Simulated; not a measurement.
# Pd2Br2, a composed functional: a self-consistent calculation at fixed positions

Program: an electronic-structure code (development build), plane waves with its own PAW datasets. The cell is a known structure type with other elements put in, at an estimated volume. It was generated, and needn't be a real material.

## Input

Lengths are in Å, energies in eV and positions fractional. Keys for the starting density, mixing and convergence are left out.

```yaml
crystal:
  lattice:
    - [0.0, 6.19280463, 0.0]
    - [6.19280463, 0.0, 0.0]
    - [3.09640181, 3.09640181, -5.22690243]
  atoms:
    - { symbol: Pd, position: [0.117, 0.117, 0.766] }
    - { symbol: Pd, position: [0.883, 0.883, 0.234] }
    - { symbol: Br, position: [0.347, 0.347, 0.306] }
    - { symbol: Br, position: [0.653, 0.653, 0.694] }
kpoints:
  mp_grid: { grid: [4, 4, 4], shift: [0.0, 0.0, 0.0] }
magnetization:
  spin_polarized: false
scf:
  occupations: { method: gaussian, width: 0.0116 }
  lower_state_search: "off"
hamiltonian:
  pseudopotentials: { kind: paw }
  xc: { exchange: b88, correlation: lda }
basis:
  ecutwfc: 420
```

## Result

- Free energy: -19752.1396 eV per cell, -4938.0349 eV per atom (its zero depends on the PAW datasets)
- Energy extrapolated to zero smearing: -19752.1391 eV per cell
- Valence electrons: 50
- k-points at the start of the run: 13
- Spin: not polarised

Electrons near each atom are the smooth valence density's integral over a sphere (radii in Å: Pd 1.40, Br 1.40). The spheres may overlap, only waves up to 11 Å⁻¹ are summed, and the values aren't ionic charges.

| Atom | Electrons |
|---|---|
| Pd 1 | 17.06 |
| Pd 2 | 17.06 |
| Br 3 | 6.03 |
| Br 4 | 6.03 |

Long-wave Fourier components of the smooth valence density, as its integral over the cell times exp(-iG·r), in electrons:

| h k l | d, Å | Re | Im |
|---|---|---|---|
| 0 1 0 | 5.328 | 16.7 | 0.00 |
| 0 1 1 | 5.328 | 16.7 | 0.00 |
| 1 0 0 | 5.328 | 16.7 | 0.00 |
| 1 0 1 | 5.328 | 16.7 | 0.00 |
| 0 0 1 | 5.227 | -0.72 | 0.00 |
| 1 1 1 | 4.379 | 38.1 | 0.00 |
| 1 -1 0 | 4.379 | 38.1 | 0.00 |
| 1 1 0 | 3.357 | 0.15 | 0.00 |
| 1 1 2 | 3.357 | 0.15 | 0.00 |
| 1 -1 1 | 3.357 | 0.15 | 0.00 |
| 1 -1 -1 | 3.357 | 0.15 | 0.00 |
| 0 2 1 | 3.096 | 29.8 | 0.00 |
| 2 0 1 | 3.096 | 29.8 | 0.00 |
| 0 1 2 | 3.037 | -8.27 | 0.00 |

This state isn't known to be the ground state.
